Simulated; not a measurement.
# S2Ta, HSE06: a self-consistent calculation at fixed positions

Program: an electronic-structure code (development build), plane waves with its own PAW datasets. The cell matches entry 1538041 of the Crystallography Open Database, at 0.990 times its volume per atom.

## Input

Lengths are in Å, energies in eV and positions fractional. Keys for the starting density, mixing and convergence are left out.

```yaml
crystal:
  lattice:
    - [0.863168, -3.201274, 0.0]
    - [0.863168, -1.484265, -2.836389]
    - [6.367928, 0.0, 0.0]
  atoms:
    - { symbol: S, position: [0.75, 0.75, 0.75] }
    - { symbol: S, position: [0.25, 0.25, 0.25] }
    - { symbol: Ta, position: [0.0, 0.0, 0.0] }
kpoints:
  mp_grid: { grid: [4, 4, 2], shift: [0, 0, 0] }
magnetization:
  spin_polarized: false
scf:
  occupations: { method: fermi_dirac }
hamiltonian:
  pseudopotentials: { kind: paw }
  xc: hse06
basis:
  ecutwfc: 420
```

## Result

The hybrid ran on the mesh above. Its free energy and density were then corrected to a 6×6×3 mesh, by adding the change that a PBE run showed between the two meshes.

- Free energy: -11741.1807 eV per cell, -3913.7269 eV per atom (its zero depends on the PAW datasets)
- Valence electrons: 25
- k-points at the start of the run: 14
- Spin: not polarised

Electrons near each atom are the smooth valence density's integral over a sphere (radii in Å: S 1.32, Ta 1.40). The spheres may overlap, only waves up to 11 Å⁻¹ are summed, and the values aren't ionic charges.

| Atom | Electrons |
|---|---|
| S 1 | 5.54 |
| S 2 | 5.54 |
| Ta 3 | 11.36 |

Long-wave Fourier components of the smooth valence density, as its integral over the cell times exp(-iG·r), in electrons:

| h k l | d, Å | Re | Im |
|---|---|---|---|
| 0 0 1 | 6.073 | 10.7 | 0.00 |
| 0 0 2 | 3.037 | 1.18 | 0.00 |
| 0 1 0 | 2.836 | 6.05 | 0.00 |
| 1 1 1 | 2.836 | 6.05 | 0.00 |
| 1 0 0 | 2.836 | 6.05 | 0.00 |
| 0 1 1 | 2.739 | 1.35 | 0.00 |
| 1 0 1 | 2.739 | 1.35 | 0.00 |
| 1 1 0 | 2.739 | 1.36 | 0.00 |
| 1 1 2 | 2.429 | 8.12 | 0.00 |
| 0 1 -1 | 2.429 | 8.15 | 0.00 |
| 1 0 -1 | 2.429 | 8.15 | 0.00 |
| 0 1 2 | 2.255 | 4.16 | 0.00 |
| 1 0 2 | 2.255 | 4.16 | 0.00 |
| 1 1 -1 | 2.255 | 4.17 | 0.00 |

This state isn't known to be the ground state.
